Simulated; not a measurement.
# LaRh3B, PBE with spin-orbit coupling: a self-consistent calculation at fixed positions

Program: an electronic-structure code (development build), plane waves with its own PAW datasets. The cell is strained, with displaced atoms. It was generated, and needn't be a real material.

## Input

Lengths are in Å, energies in eV and positions fractional. Keys for the starting density, mixing and convergence are left out.

```yaml
crystal:
  lattice:
    - [4.080096, 0.010861, -0.017255]
    - [0.010861, 4.0733, 0.046639]
    - [-0.017255, 0.046639, 4.323377]
  atoms:
    - { symbol: La, position: [0.014801, 0.019043, 0.028006] }
    - { symbol: Rh, position: [0.031407, 0.485215, 0.520083], spin: 1, spin_axis: [-0.00399, 0.01079, 0.99993] }
    - { symbol: Rh, position: [0.501057, 0.988668, 0.508413], spin: 1, spin_axis: [-0.00399, 0.01079, 0.99993] }
    - { symbol: Rh, position: [0.464642, 0.502369, 0.022535], spin: 1, spin_axis: [-0.00399, 0.01079, 0.99993] }
    - { symbol: B, position: [0.523598, 0.493825, 0.519454] }
kpoints:
  mp_grid: { grid: [5, 5, 4], shift: [0.5, 0.0, 0.5] }
magnetization:
  noncollinear: true
  spin_orbit: true
scf:
  occupations: { method: fermi_dirac }
hamiltonian:
  pseudopotentials: { kind: paw_fr }
  xc: pbe
basis:
  ecutwfc: 420
```

## Result

- Free energy: -25628.0953 eV per cell, -5125.6191 eV per atom (its zero depends on the PAW datasets)
- Energy extrapolated to zero smearing: -25628.0416 eV per cell
- Valence electrons: 65
- k-points at the start of the run: 100
- Spin: spinor wavefunctions, with every site's spin moment under 0.01 μB

Electrons near each atom are the smooth valence density's integral over a sphere (radii in Å: La 1.40, Rh 1.40, B 1.15). The spheres may overlap, only waves up to 11 Å⁻¹ are summed, and the values aren't ionic charges.

| Atom | Electrons |
|---|---|
| La 1 | 8.55 |
| Rh 2 | 16.68 |
| Rh 3 | 16.65 |
| Rh 4 | 16.56 |
| B 5 | 3.52 |

Long-wave Fourier components of the smooth valence density, as its integral over the cell times exp(-iG·r), in electrons:

| h k l | d, Å | Re | Im |
|---|---|---|---|
| 0 0 1 | 4.322 | -9.04 | -0.40 |
| 1 0 0 | 4.080 | -8.79 | -5.69 |
| 0 1 0 | 4.072 | -8.86 | -0.91 |
| 0 1 1 | 2.998 | -5.40 | -0.18 |
| 1 0 -1 | 2.979 | -4.65 | -2.27 |
| 1 0 1 | 2.955 | -4.98 | 0.47 |
| 0 1 -1 | 2.932 | -5.47 | 0.07 |
| 1 1 0 | 2.890 | -5.57 | 1.61 |
| 1 -1 0 | 2.874 | -5.17 | 6.07 |
| 1 -1 -1 | 2.418 | 26.7 | 2.12 |
| 1 1 1 | 2.414 | 27.0 | -2.04 |
| 1 1 -1 | 2.392 | 26.6 | 4.00 |
| 1 -1 1 | 2.370 | 26.0 | -3.81 |
| 0 0 2 | 2.161 | 24.2 | -5.55 |

This state isn't known to be the ground state.
